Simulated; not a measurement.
# Pb2Pd6Rb4, a composed functional: a self-consistent calculation at fixed positions

Program: an electronic-structure code (development build), plane waves with its own PAW datasets. The cell is disordered. It was generated, and needn't be a real material.

## Input

Lengths are in Å, energies in eV and positions fractional. Keys for the starting density, mixing and convergence are left out.

```yaml
crystal:
  lattice:
    - [7.358632, 1.089047, -0.096716]
    - [-0.352891, 6.846045, -0.305369]
    - [0.929276, 1.170033, 6.475352]
  atoms:
    - { symbol: Pb, position: [0.11895, 0.470347, 0.492368] }
    - { symbol: Pb, position: [0.002465, 0.455929, 0.909667] }
    - { symbol: Pd, position: [0.490552, 0.62664, 0.411096] }
    - { symbol: Pd, position: [0.803896, 0.396931, 0.366335] }
    - { symbol: Pd, position: [0.659093, 0.64222, 0.736917] }
    - { symbol: Pd, position: [0.409024, 0.816608, 0.005108] }
    - { symbol: Pd, position: [0.838995, 0.195194, 0.734999] }
    - { symbol: Pd, position: [0.749453, 0.713234, 0.094684] }
    - { symbol: Rb, position: [0.527469, 0.105423, 0.28485] }
    - { symbol: Rb, position: [0.170221, 0.881038, 0.646096] }
    - { symbol: Rb, position: [0.017184, 0.024567, 0.153451] }
    - { symbol: Rb, position: [0.412526, 0.286176, 0.78102] }
kpoints:
  mp_grid: { grid: [3, 3, 3], shift: [0.0, 0.0, 0.0] }
magnetization:
  spin_polarized: false
scf:
  occupations: { method: fermi_dirac, width: 0.1206 }
  lower_state_search: "off"
hamiltonian:
  pseudopotentials: { kind: paw }
  xc:
    exchange: { pbe: { weight: 1.0, kappa: 1.088, mu: 0.2624 } }
    correlation: lyp
basis:
  ecutwfc: 420
```

## Result

- Free energy: -79171.9862 eV per cell, -6597.6655 eV per atom (its zero depends on the PAW datasets)
- Energy extrapolated to zero smearing: -79171.8310 eV per cell
- Valence electrons: 172
- k-points at the start of the run: 14
- Spin: not polarised

Electrons near each atom are the smooth valence density's integral over a sphere (radii in Å: Pb 1.40, Pd 1.40, Rb 1.40). The spheres may overlap, only waves up to 11 Å⁻¹ are summed, and the values aren't ionic charges.

| Atom | Electrons |
|---|---|
| Pb 1 | 12.14 |
| Pb 2 | 12.19 |
| Pd 3 | 17.24 |
| Pd 4 | 17.27 |
| Pd 5 | 17.15 |
| Pd 6 | 17.21 |
| Pd 7 | 17.23 |
| Pd 8 | 17.29 |
| Rb 9 | 7.50 |
| Rb 10 | 7.54 |
| Rb 11 | 7.53 |
| Rb 12 | 7.55 |

Long-wave Fourier components of the smooth valence density, as its integral over the cell times exp(-iG·r), in electrons:

| h k l | d, Å | Re | Im |
|---|---|---|---|
| 1 0 0 | 7.331 | -6.71 | 31.9 |
| 0 1 0 | 6.787 | -33.2 | 16.9 |
| 0 0 1 | 6.527 | -0.04 | 7.86 |
| 1 0 1 | 5.258 | 0.86 | 10.9 |
| 1 1 0 | 5.187 | -0.12 | -51.7 |
| 0 1 1 | 4.993 | 31.8 | 18.7 |
| 1 -1 0 | 4.797 | -7.91 | 16.8 |
| 1 0 -1 | 4.565 | -0.87 | -5.36 |
| 1 1 1 | 4.487 | -22.6 | -0.08 |
| 0 1 -1 | 4.461 | 11.9 | 19.3 |
| 1 -1 1 | 3.889 | -3.60 | -1.65 |
| 1 -1 -1 | 3.842 | 9.20 | -2.05 |
| 1 1 -1 | 3.737 | -20.1 | -9.90 |
| 2 0 0 | 3.666 | 2.83 | 10.2 |

This state isn't known to be the ground state.
